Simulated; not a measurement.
# TiS3Sr, PBE: a self-consistent calculation at fixed positions

Program: an electronic-structure code (development build), plane waves with its own PAW datasets. The cell is a known structure type with other elements put in, at an estimated volume. It was generated, and needn't be a real material.

## Input

Lengths are in Å, energies in eV and positions fractional. Keys for the starting density, mixing and convergence are left out.

```yaml
crystal:
  lattice:
    - [4.53938926, 0.0, 0.0]
    - [0.0, 4.53938926, 0.0]
    - [0.0, 0.0, 4.53938926]
  atoms:
    - { symbol: Ti, position: [0.5, 0.5, 0.5] }
    - { symbol: S, position: [0.5, 0.5, 0.0] }
    - { symbol: S, position: [0.0, 0.5, 0.5] }
    - { symbol: S, position: [0.5, 0.0, 0.5] }
    - { symbol: Sr, position: [0.0, 0.0, 0.0] }
kpoints:
  mp_grid: { grid: [4, 4, 4], shift: [0.0, 0.0, 0.0] }
magnetization:
  spin_polarized: false
scf:
  occupations: { method: fermi_dirac, width: 0.0724 }
  lower_state_search: "off"
hamiltonian:
  pseudopotentials: { kind: paw }
  xc: pbe
basis:
  ecutwfc: 420
```

## Result

- Free energy: -8757.0559 eV per cell, -1751.4112 eV per atom (its zero depends on the PAW datasets)
- Energy extrapolated to zero smearing: -8757.0451 eV per cell
- Valence electrons: 40
- k-points at the start of the run: 10
- Spin: not polarised

Electrons near each atom are the smooth valence density's integral over a sphere (radii in Å: Ti 1.40, S 1.32, Sr 1.40). The spheres may overlap, only waves up to 11 Å⁻¹ are summed, and the values aren't ionic charges.

| Atom | Electrons |
|---|---|
| Ti 1 | 11.73 |
| S 2 | 5.55 |
| S 3 | 5.55 |
| S 4 | 5.55 |
| Sr 5 | 7.99 |

Long-wave Fourier components of the smooth valence density, as its integral over the cell times exp(-iG·r), in electrons:

| h k l | d, Å | Re | Im |
|---|---|---|---|
| 0 0 1 | 4.539 | -6.91 | 0.00 |
| 0 1 0 | 4.539 | -6.91 | 0.00 |
| 1 0 0 | 4.539 | -6.91 | 0.00 |
| 0 1 1 | 3.210 | 9.62 | 0.00 |
| 0 1 -1 | 3.210 | 9.62 | 0.00 |
| 1 0 1 | 3.210 | 9.62 | 0.00 |
| 1 0 -1 | 3.210 | 9.62 | 0.00 |
| 1 1 0 | 3.210 | 9.62 | 0.00 |
| 1 -1 0 | 3.210 | 9.62 | 0.00 |
| 1 1 1 | 2.621 | 3.52 | 0.00 |
| 1 1 -1 | 2.621 | 3.52 | 0.00 |
| 1 -1 1 | 2.621 | 3.52 | 0.00 |
| 1 -1 -1 | 2.621 | 3.52 | 0.00 |
| 0 0 2 | 2.270 | 12.7 | 0.00 |

This state isn't known to be the ground state.
